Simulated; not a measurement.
# PbBa, PBE0: a self-consistent calculation at fixed positions

Program: an electronic-structure code (development build), plane waves with its own PAW datasets. The system is an isolated atom, molecule or cluster in a periodic box.

## Input

Lengths are in Å, energies in eV and positions fractional. Keys for the starting density, mixing and convergence are left out.

```yaml
crystal:
  lattice:
    - [10.102053, 0.0, 0.0]
    - [0.0, 10.409806, 0.0]
    - [0.0, 0.0, 15.233874]
  atoms:
    - { symbol: Pb, position: [0.464575719, 0.456007656, 0.305122778], spin: 1.0 }
    - { symbol: Ba, position: [0.535424281, 0.543992344, 0.694877222], spin: 1.0 }
kpoints:
  mp_grid: { grid: [1, 1, 1], shift: [0, 0, 0] }
magnetization:
  spin_polarized: true
scf:
  occupations: { method: fermi_dirac }
hamiltonian:
  pseudopotentials: { kind: paw }
  xc: pbe0
basis:
  ecutwfc: 420
```

## Result

- Free energy: -17855.8529 eV per cell, -8927.9265 eV per atom (its zero depends on the PAW datasets)
- Energy extrapolated to zero smearing: -17855.8509 eV per cell
- Valence electrons: 24
- k-points at the start of the run: 1
- Spin: collinear
- Total spin moment of the cell: about 2.0 μB

Electrons near each atom are the smooth valence density's integral over a sphere (radii in Å: Pb 1.40, Ba 1.40). The spheres may overlap, only waves up to 11 Å⁻¹ are summed, and the values aren't ionic charges. The spin moments are the program's own, from other spheres that don't overlap.

| Atom | Electrons | Spin moment, μB |
|---|---|---|
| Pb 1 | 11.86 | 1.90 |
| Ba 2 | 7.19 | -0.07 |

Long-wave Fourier components of the smooth valence density, as its integral over the cell times exp(-iG·r), in electrons:

| h k l | d, Å | Re | Im |
|---|---|---|---|
| 0 0 1 | 15.234 | -7.86 | -4.19 |
| 0 1 0 | 10.410 | -21.0 | -1.22 |
| 1 0 0 | 10.102 | -21.2 | -0.99 |
| 0 1 1 | 8.595 | 1.53 | 4.65 |
| 0 1 -1 | 8.595 | 12.2 | -3.67 |
| 1 0 1 | 8.419 | 2.64 | 4.63 |
| 1 0 -1 | 8.419 | 11.2 | -3.82 |
| 0 0 2 | 7.617 | -15.7 | 3.06 |
| 1 1 0 | 7.250 | 17.5 | 2.20 |
| 1 -1 0 | 7.250 | 19.9 | -0.24 |
| 1 1 1 | 6.546 | 2.90 | -4.72 |
| 1 1 -1 | 6.546 | -14.4 | 3.01 |
| 1 -1 1 | 6.546 | -7.52 | -4.22 |
| 1 -1 -1 | 6.546 | -5.58 | 4.40 |

This state isn't known to be the ground state.
